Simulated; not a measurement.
# F6AgSn, PBE: a self-consistent calculation at fixed positions

Program: an electronic-structure code (development build), plane waves with its own PAW datasets. The cell is a slab in vacuum. It was generated, and needn't be a real material.

## Input

Lengths are in Å, energies in eV and positions fractional. Keys for the starting density, mixing and convergence are left out.

```yaml
crystal:
  lattice:
    - [5.19172, 0.0, 0.0]
    - [-2.01704, 8.653105, 0.0]
    - [0.0, 0.0, 19.04292129]
  atoms:
    - { symbol: F, position: [0.022479, 0.619201, 0.55363991] }
    - { symbol: F, position: [0.554381, 0.022542, 0.52475387] }
    - { symbol: F, position: [0.445577, 0.469479, 0.49135967] }
    - { symbol: F, position: [0.386254, 0.78244, 0.44636009] }
    - { symbol: F, position: [0.819788, 0.331692, 0.44729463] }
    - { symbol: F, position: [0.027142, 0.912666, 0.48911219] }
    - { symbol: Ag, position: [0.910231, 0.110353, 0.46692137] }
    - { symbol: Sn, position: [0.260864, 0.82016, 0.52992022] }
kpoints:
  mp_grid: { grid: [4, 2, 1], shift: [0.0, 0.0, 0.0] }
magnetization:
  spin_polarized: false
scf:
  occupations: { method: fermi_dirac }
  lower_state_search: "off"
hamiltonian:
  pseudopotentials: { kind: paw }
  xc: pbe
efield:
  axis: 3
  dipole_correction: true
basis:
  ecutwfc: 420
```

## Result

- Free energy: -18456.7300 eV per cell, -2307.0913 eV per atom (its zero depends on the PAW datasets)
- Energy extrapolated to zero smearing: -18456.5935 eV per cell
- Valence electrons: 75
- k-points at the start of the run: 6
- Spin: not polarised

Electrons near each atom are the smooth valence density's integral over a sphere (radii in Å: F 0.96, Ag 1.40, Sn 1.40). The spheres may overlap, only waves up to 11 Å⁻¹ are summed, and the values aren't ionic charges.

| Atom | Electrons |
|---|---|
| F 1 | 6.61 |
| F 2 | 6.66 |
| F 3 | 6.39 |
| F 4 | 6.78 |
| F 5 | 6.49 |
| F 6 | 6.84 |
| Ag 7 | 17.89 |
| Sn 8 | 13.17 |

Long-wave Fourier components of the smooth valence density, as its integral over the cell times exp(-iG·r), in electrons:

| h k l | d, Å | Re | Im |
|---|---|---|---|
| 0 0 1 | 19.043 | -72.3 | -3.47 |
| 0 0 2 | 9.521 | 64.8 | 6.50 |
| 0 1 0 | 8.653 | 17.5 | 6.57 |
| 0 1 1 | 7.878 | -22.5 | -8.02 |
| 0 1 -1 | 7.878 | -12.0 | -4.42 |
| 0 1 2 | 6.404 | 26.4 | 8.60 |
| 0 1 -2 | 6.404 | 6.66 | 1.91 |
| 0 0 3 | 6.348 | -53.6 | -8.75 |
| 0 1 3 | 5.118 | -28.7 | -8.26 |
| 0 1 -3 | 5.118 | -1.97 | 0.54 |
| 1 0 0 | 5.056 | 11.1 | -2.53 |
| 1 0 1 | 4.887 | -6.59 | 1.47 |
| 1 0 -1 | 4.887 | -14.6 | 3.60 |
| 1 -1 0 | 4.874 | -17.1 | 8.94 |

This state isn't known to be the ground state.
